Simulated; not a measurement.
# Pd2S2, PBEsol: a self-consistent calculation at fixed positions

Program: an electronic-structure code (development build), plane waves with its own PAW datasets. The cell is a known structure type with other elements put in, then strained and with its atoms displaced. It was generated, and needn't be a real material.

## Input

Lengths are in Å, energies in eV and positions fractional. Keys for the starting density, mixing and convergence are left out.

```yaml
crystal:
  lattice:
    - [1.796116, 3.137836, 0.013667]
    - [-1.858377, 3.173782, 0.005587]
    - [0.010922, 0.015027, 4.978667]
  atoms:
    - { symbol: Pd, position: [0.976101, 0.032851, 0.995541] }
    - { symbol: Pd, position: [0.996093, 0.010083, 0.517576] }
    - { symbol: S, position: [0.339099, 0.317838, 0.256496] }
    - { symbol: S, position: [0.690062, 0.661541, 0.744761] }
kpoints:
  mp_grid: { grid: [6, 6, 4], shift: [0.0, 0.5, 0.5] }
magnetization:
  spin_polarized: false
scf:
  occupations: { method: fermi_dirac, width: 0.0123 }
  lower_state_search: "off"
hamiltonian:
  pseudopotentials: { kind: paw }
  xc: pbesol
basis:
  ecutwfc: 420
```

## Result

- Free energy: -15583.2175 eV per cell, -3895.8044 eV per atom (its zero depends on the PAW datasets)
- Energy extrapolated to zero smearing: -15583.2163 eV per cell
- Valence electrons: 48
- k-points at the start of the run: 72
- Spin: not polarised

Electrons near each atom are the smooth valence density's integral over a sphere (radii in Å: Pd 1.40, S 1.32). The spheres may overlap, only waves up to 11 Å⁻¹ are summed, and the values aren't ionic charges.

| Atom | Electrons |
|---|---|
| Pd 1 | 17.76 |
| Pd 2 | 17.82 |
| S 3 | 5.50 |
| S 4 | 5.61 |

Long-wave Fourier components of the smooth valence density, as its integral over the cell times exp(-iG·r), in electrons:

| h k l | d, Å | Re | Im |
|---|---|---|---|
| 0 0 1 | 4.979 | -0.23 | 2.09 |
| 0 1 0 | 3.189 | 21.4 | -3.44 |
| 1 1 0 | 3.155 | 20.9 | -1.05 |
| 1 0 0 | 3.135 | 21.4 | 2.32 |
| 0 1 -1 | 2.687 | 3.41 | -2.71 |
| 0 1 1 | 2.685 | -3.54 | -0.26 |
| 1 1 1 | 2.672 | 3.55 | 1.17 |
| 1 0 1 | 2.661 | -3.65 | 3.12 |
| 1 1 -1 | 2.658 | -3.22 | -1.58 |
| 1 0 -1 | 2.645 | 3.64 | -0.46 |
| 0 0 2 | 2.489 | 15.9 | -1.57 |
| 0 1 -2 | 1.963 | 14.6 | -0.73 |
| 0 1 2 | 1.962 | 14.7 | -3.08 |
| 1 1 2 | 1.960 | 14.8 | -1.87 |

This state isn't known to be the ground state.
